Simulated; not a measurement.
# In4O6, r2SCAN: a self-consistent calculation at fixed positions

Program: an electronic-structure code (development build), plane waves with its own PAW datasets. The cell matches entry 4343793 of the Crystallography Open Database, at 1.048 times its volume per atom.

## Input

Lengths are in Å, energies in eV and positions fractional. Keys for the starting density, mixing and convergence are left out.

```yaml
crystal:
  lattice:
    - [2.78717609, 1.60917639, 4.91366902]
    - [-2.78717609, 1.60917639, 4.91366902]
    - [0.0, -3.21835279, 4.91366902]
  atoms:
    - { symbol: In, position: [0.35731, 0.35731, 0.35731] }
    - { symbol: In, position: [0.14269, 0.14269, 0.14269] }
    - { symbol: In, position: [0.64269, 0.64269, 0.64269] }
    - { symbol: In, position: [0.85731, 0.85731, 0.85731] }
    - { symbol: O, position: [0.548, 0.952, 0.25] }
    - { symbol: O, position: [0.25, 0.548, 0.952] }
    - { symbol: O, position: [0.952, 0.25, 0.548] }
    - { symbol: O, position: [0.452, 0.048, 0.75] }
    - { symbol: O, position: [0.75, 0.452, 0.048] }
    - { symbol: O, position: [0.048, 0.75, 0.452] }
kpoints:
  mp_grid: { grid: [4, 4, 4], shift: [0.0, 0.0, 0.0] }
magnetization:
  spin_polarized: false
scf:
  occupations: { method: gaussian, width: 0.071 }
  lower_state_search: "off"
hamiltonian:
  pseudopotentials: { kind: paw }
  xc: r2scan
total_charge: -2
basis:
  ecutwfc: 500
```

## Result

- Free energy: -25836.6962 eV per cell, -2583.6696 eV per atom (its zero depends on the PAW datasets)
- Energy extrapolated to zero smearing: -25836.6944 eV per cell
- Valence electrons: 90
- k-points at the start of the run: 13
- Spin: not polarised

Electrons near each atom are the smooth valence density's integral over a sphere (radii in Å: In 1.40, O 0.95). The spheres may overlap, only waves up to 11 Å⁻¹ are summed, and the values aren't ionic charges.

| Atom | Electrons |
|---|---|
| In 1 | 11.71 |
| In 2 | 11.71 |
| In 3 | 11.71 |
| In 4 | 11.71 |
| O 5 | 5.77 |
| O 6 | 5.77 |
| O 7 | 5.77 |
| O 8 | 5.77 |
| O 9 | 5.77 |
| O 10 | 5.77 |

Long-wave Fourier components of the smooth valence density, as its integral over the cell times exp(-iG·r), in electrons:

| h k l | d, Å | Re | Im |
|---|---|---|---|
| 1 1 0 | 4.038 | -12.4 | 0.00 |
| 0 1 1 | 4.038 | -12.4 | 0.00 |
| 1 0 1 | 4.038 | -12.4 | 0.00 |
| 1 2 1 | 2.929 | -23.0 | 0.00 |
| 2 1 1 | 2.929 | -23.0 | 0.00 |
| 1 1 2 | 2.929 | -23.0 | 0.00 |
| 0 1 -1 | 2.787 | 16.0 | 0.00 |
| 1 0 -1 | 2.787 | 16.0 | 0.00 |
| 1 -1 0 | 2.787 | 16.0 | 0.00 |
| 2 2 2 | 2.457 | -7.81 | 0.00 |
| 1 2 0 | 2.424 | -19.0 | 0.00 |
| 2 0 1 | 2.424 | -19.0 | 0.00 |
| 2 1 0 | 2.424 | 19.0 | 0.00 |
| 0 1 2 | 2.424 | -19.0 | 0.00 |

This state isn't known to be the ground state.
